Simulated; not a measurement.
# Be2O12Ba4Re2, a composed functional: a self-consistent calculation at fixed positions

Program: an electronic-structure code (development build), plane waves with its own PAW datasets. The cell is disordered. It was generated, and needn't be a real material.

## Input

Lengths are in Å, energies in eV and positions fractional. Keys for the starting density, mixing and convergence are left out.

```yaml
crystal:
  lattice:
    - [6.533017, 0.536082, -0.194453]
    - [0.85811, 6.879841, -0.36892]
    - [1.16166, -1.208845, 6.362597]
  atoms:
    - { symbol: Be, position: [0.821952, 0.205377, 0.353049] }
    - { symbol: Be, position: [0.05246, 0.29174, 0.174954] }
    - { symbol: O, position: [0.59706, 0.952894, 0.362133] }
    - { symbol: O, position: [0.54876, 0.167028, 0.761907] }
    - { symbol: O, position: [0.771037, 0.798702, 0.104659] }
    - { symbol: O, position: [0.34366, 0.262724, 0.388806] }
    - { symbol: O, position: [0.86231, 0.928836, 0.333768] }
    - { symbol: O, position: [0.571286, 0.283352, 0.252367] }
    - { symbol: O, position: [0.511455, 0.718902, 0.815418] }
    - { symbol: O, position: [0.010813, 0.71258, 0.163668] }
    - { symbol: O, position: [0.184517, 0.103219, 0.404629] }
    - { symbol: O, position: [0.622566, 0.91817, 0.822299] }
    - { symbol: O, position: [0.996698, 0.290184, 0.573794] }
    - { symbol: O, position: [0.039127, 0.939548, 0.124977] }
    - { symbol: Ba, position: [0.737841, 0.429292, 0.946721] }
    - { symbol: Ba, position: [0.205763, 0.033872, 0.77532] }
    - { symbol: Ba, position: [0.787304, 0.623271, 0.473949] }
    - { symbol: Ba, position: [0.21814, 0.52822, 0.75081] }
    - { symbol: Re, position: [0.290039, 0.509659, 0.224153] }
    - { symbol: Re, position: [0.383772, 0.856706, 0.148146] }
kpoints:
  mp_grid: { grid: [3, 3, 3], shift: [0.5, 0.0, 0.0] }
magnetization:
  spin_polarized: false
scf:
  occupations: { method: gaussian, width: 0.2071 }
  lower_state_search: "off"
hamiltonian:
  pseudopotentials: { kind: paw }
  xc: { exchange: { rpbe: 0.87, b88: 0.13 }, correlation: pbe }
basis:
  ecutwfc: 420
```

## Result

- Free energy: -52595.2702 eV per cell, -2629.7635 eV per atom (its zero depends on the PAW datasets)
- Energy extrapolated to zero smearing: -52595.1389 eV per cell
- Valence electrons: 146
- k-points at the start of the run: 14
- Spin: not polarised

Electrons near each atom are the smooth valence density's integral over a sphere (radii in Å: Be 1.31, O 0.95, Ba 1.40, Re 1.40). The spheres may overlap, only waves up to 11 Å⁻¹ are summed, and the values aren't ionic charges.

| Atom | Electrons |
|---|---|
| Be 1 | 2.09 |
| Be 2 | 1.91 |
| O 3 | 5.47 |
| O 4 | 5.45 |
| O 5 | 5.50 |
| O 6 | 5.53 |
| O 7 | 5.59 |
| O 8 | 5.56 |
| O 9 | 5.64 |
| O 10 | 5.61 |
| O 11 | 5.58 |
| O 12 | 5.40 |
| O 13 | 5.62 |
| O 14 | 5.55 |
| Ba 15 | 7.56 |
| Ba 16 | 7.50 |
| Ba 17 | 7.54 |
| Ba 18 | 7.50 |
| Re 19 | 13.52 |
| Re 20 | 13.39 |

Long-wave Fourier components of the smooth valence density, as its integral over the cell times exp(-iG·r), in electrons:

| h k l | d, Å | Re | Im |
|---|---|---|---|
| 0 1 0 | 6.585 | 6.63 | 10.1 |
| 0 0 1 | 6.321 | 6.51 | -24.6 |
| 1 0 0 | 6.308 | -10.7 | -9.88 |
| 0 1 -1 | 5.252 | -9.41 | 21.4 |
| 1 1 0 | 5.229 | -10.6 | 2.46 |
| 1 0 1 | 4.942 | -14.2 | -3.13 |
| 1 1 -1 | 4.117 | -4.57 | 4.01 |
| 1 0 -1 | 4.104 | -0.03 | 3.78 |
| 1 -1 0 | 4.089 | 3.42 | 5.26 |
| 0 1 1 | 4.085 | 8.90 | 15.8 |
| 1 -1 1 | 3.959 | -12.2 | -10.5 |
| 1 1 1 | 3.946 | 28.7 | -5.89 |
| 0 2 0 | 3.293 | 2.22 | 11.8 |
| 0 2 -1 | 3.268 | -13.3 | 13.0 |

This state isn't known to be the ground state.
